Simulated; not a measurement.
# K3Cl3, PBE: a self-consistent calculation at fixed positions

Program: an electronic-structure code (development build), plane waves with its own PAW datasets. The cell is a known structure type with other elements put in, at an estimated volume. It was generated, and needn't be a real material.

## Input

Lengths are in Å, energies in eV and positions fractional. Keys for the starting density, mixing and convergence are left out.

```yaml
crystal:
  lattice:
    - [2.256109, 3.907714, 0.0]
    - [-4.512238, 0.0, 0.0]
    - [0.0, 0.0, 12.399355]
  atoms:
    - { symbol: K, position: [0.00143, 0.99976, 0.43596] }
    - { symbol: K, position: [0.00024, 0.00167, 0.76929] }
    - { symbol: K, position: [0.99833, 0.99858, 0.10263] }
    - { symbol: Cl, position: [0.66982, 0.33569, 0.60215] }
    - { symbol: Cl, position: [0.66431, 0.33413, 0.93549] }
    - { symbol: Cl, position: [0.66587, 0.33018, 0.26882] }
kpoints:
  mp_grid: { grid: [5, 5, 2], shift: [0.0, 0.0, 0.0] }
magnetization:
  spin_polarized: false
scf:
  occupations: { method: fermi_dirac }
  lower_state_search: "off"
hamiltonian:
  pseudopotentials: { kind: paw }
  xc: pbe
basis:
  ecutwfc: 420
```

## Result

- Free energy: -7863.2512 eV per cell, -1310.5419 eV per atom (its zero depends on the PAW datasets)
- Energy extrapolated to zero smearing: -7863.2512 eV per cell
- Valence electrons: 48
- k-points at the start of the run: 10
- Spin: not polarised

Electrons near each atom are the smooth valence density's integral over a sphere (radii in Å: K 1.40, Cl 1.28). The spheres may overlap, only waves up to 11 Å⁻¹ are summed, and the values aren't ionic charges.

| Atom | Electrons |
|---|---|
| K 1 | 7.80 |
| K 2 | 7.80 |
| K 3 | 7.80 |
| Cl 4 | 6.20 |
| Cl 5 | 6.20 |
| Cl 6 | 6.20 |

Long-wave Fourier components of the smooth valence density, as its integral over the cell times exp(-iG·r), in electrons:

| h k l | d, Å | Re | Im |
|---|---|---|---|
| 0 0 3 | 4.133 | -1.45 | -3.41 |
| 0 1 0 | 3.908 | 11.2 | -12.6 |
| 1 0 0 | 3.908 | 11.2 | 12.6 |
| 1 -1 0 | 3.908 | 11.2 | -12.6 |
| 0 1 1 | 3.727 | 0.05 | -0.11 |
| 0 1 -1 | 3.727 | -0.01 | 0.14 |
| 1 0 1 | 3.727 | -0.12 | 0.08 |
| 1 0 -1 | 3.727 | -0.12 | -0.01 |
| 1 -1 1 | 3.727 | 0.07 | 0.09 |
| 1 -1 -1 | 3.727 | 0.12 | -0.06 |
| 0 1 2 | 3.306 | -0.01 | 0.18 |
| 0 1 -2 | 3.306 | -0.18 | 0.08 |
| 1 0 2 | 3.306 | 0.16 | -0.12 |
| 1 0 -2 | 3.306 | -0.15 | 0.10 |

This state isn't known to be the ground state.
